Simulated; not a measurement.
# Ni4C4O12, PBE +U: a self-consistent calculation at fixed positions

Program: an electronic-structure code (development build), plane waves with its own PAW datasets. The cell matches entry 1548823 of the Crystallography Open Database, at 1.038 times its volume per atom.

## Input

Lengths are in Å, energies in eV and positions fractional. Keys for the starting density, mixing and convergence are left out.

```yaml
crystal:
  lattice:
    - [4.6688319, 2.69554504, 9.94503614]
    - [-2.33441595, 1.34777252, 4.97251807]
    - [0.0, -2.69555517, 4.97251807]
  atoms:
    - { symbol: Ni, position: [0.0, 0.0, 0.0] }
    - { symbol: Ni, position: [0.5, 0.0, 0.0] }
    - { symbol: Ni, position: [0.25, 0.5, 0.5] }
    - { symbol: Ni, position: [0.75, 0.5, 0.5] }
    - { symbol: C, position: [0.125, 0.25, 0.25] }
    - { symbol: C, position: [0.625, 0.25, 0.25] }
    - { symbol: C, position: [0.375, 0.75, 0.75] }
    - { symbol: C, position: [0.875, 0.75, 0.75] }
    - { symbol: O, position: [0.48505, 0.25, 0.5299] }
    - { symbol: O, position: [0.98505, 0.25, 0.5299] }
    - { symbol: O, position: [0.26495, 0.9701, 0.25] }
    - { symbol: O, position: [0.76495, 0.9701, 0.25] }
    - { symbol: O, position: [0.125, 0.5299, 0.9701] }
    - { symbol: O, position: [0.625, 0.5299, 0.9701] }
    - { symbol: O, position: [0.01495, 0.75, 0.4701] }
    - { symbol: O, position: [0.51495, 0.75, 0.4701] }
    - { symbol: O, position: [0.23505, 0.0299, 0.75] }
    - { symbol: O, position: [0.73505, 0.0299, 0.75] }
    - { symbol: O, position: [0.375, 0.4701, 0.0299] }
    - { symbol: O, position: [0.875, 0.4701, 0.0299] }
kpoints:
  mp_grid: { grid: [3, 5, 5], shift: [0.0, 0.0, 0.0] }
magnetization:
  spin_polarized: true
scf:
  occupations: { method: cold, width: 0.0601 }
hamiltonian:
  pseudopotentials: { kind: paw }
  xc: pbe
  hubbard:
    projectors: all-electron-ortho-atomic
    sites: [{ species: Ni, l: d, u_eff: 1.37 }]
basis:
  ecutwfc: 420
```

## Result

- Free energy: -31163.2958 eV per cell, -1558.1648 eV per atom (its zero depends on the PAW datasets)
- Energy extrapolated to zero smearing: -31163.2958 eV per cell
- Valence electrons: 160
- k-points at the start of the run: 38 (the crystal's symmetry wasn't imposed)
- Spin: collinear
- Total spin moment of the cell: about 0.0 μB

Electrons near each atom are the smooth valence density's integral over a sphere (radii in Å: Ni 1.38, C 1.06, O 0.95). The spheres may overlap, only waves up to 11 Å⁻¹ are summed, and the values aren't ionic charges. The spin moments are the program's own, from other spheres that don't overlap.

| Atom | Electrons | Spin moment, μB |
|---|---|---|
| Ni 1 | 17.39 | -1.61 |
| Ni 2 | 17.39 | -1.61 |
| Ni 3 | 17.39 | 1.61 |
| Ni 4 | 17.39 | 1.61 |
| C 5 | 5.70 | 0.00 |
| C 6 | 5.70 | 0.00 |
| C 7 | 5.70 | 0.00 |
| C 8 | 5.70 | 0.00 |
| O 9 | 5.94 | 0.00 |
| O 10 | 5.94 | 0.00 |
| O 11 | 5.94 | 0.00 |
| O 12 | 5.94 | 0.00 |
| O 13 | 5.93 | 0.00 |
| O 14 | 5.93 | 0.00 |
| O 15 | 5.94 | 0.00 |
| O 16 | 5.94 | 0.00 |
| O 17 | 5.94 | 0.00 |
| O 18 | 5.94 | 0.00 |
| O 19 | 5.93 | 0.00 |
| O 20 | 5.93 | 0.00 |

Long-wave Fourier components of the smooth valence density, as its integral over the cell times exp(-iG·r), in electrons:

| h k l | d, Å | Re | Im |
|---|---|---|---|
| 0 1 1 | 3.555 | 36.0 | 0.00 |
| 2 0 1 | 3.555 | 36.0 | 0.00 |
| 2 1 0 | 3.555 | 36.0 | 0.00 |
| 2 1 2 | 2.741 | 69.0 | 0.00 |
| 2 2 1 | 2.741 | 69.0 | 0.00 |
| 4 1 1 | 2.741 | 69.0 | 0.00 |
| 4 2 2 | 2.486 | -3.89 | 0.00 |
| 0 1 -1 | 2.334 | 33.6 | 0.00 |
| 2 0 -1 | 2.334 | 33.6 | 0.00 |
| 2 -1 0 | 2.334 | 33.6 | 0.00 |
| 0 1 2 | 2.113 | -30.2 | 0.00 |
| 2 0 2 | 2.113 | 30.2 | 0.00 |
| 0 2 1 | 2.113 | 30.2 | 0.00 |
| 4 0 1 | 2.113 | -30.2 | 0.00 |

This state isn't known to be the ground state.
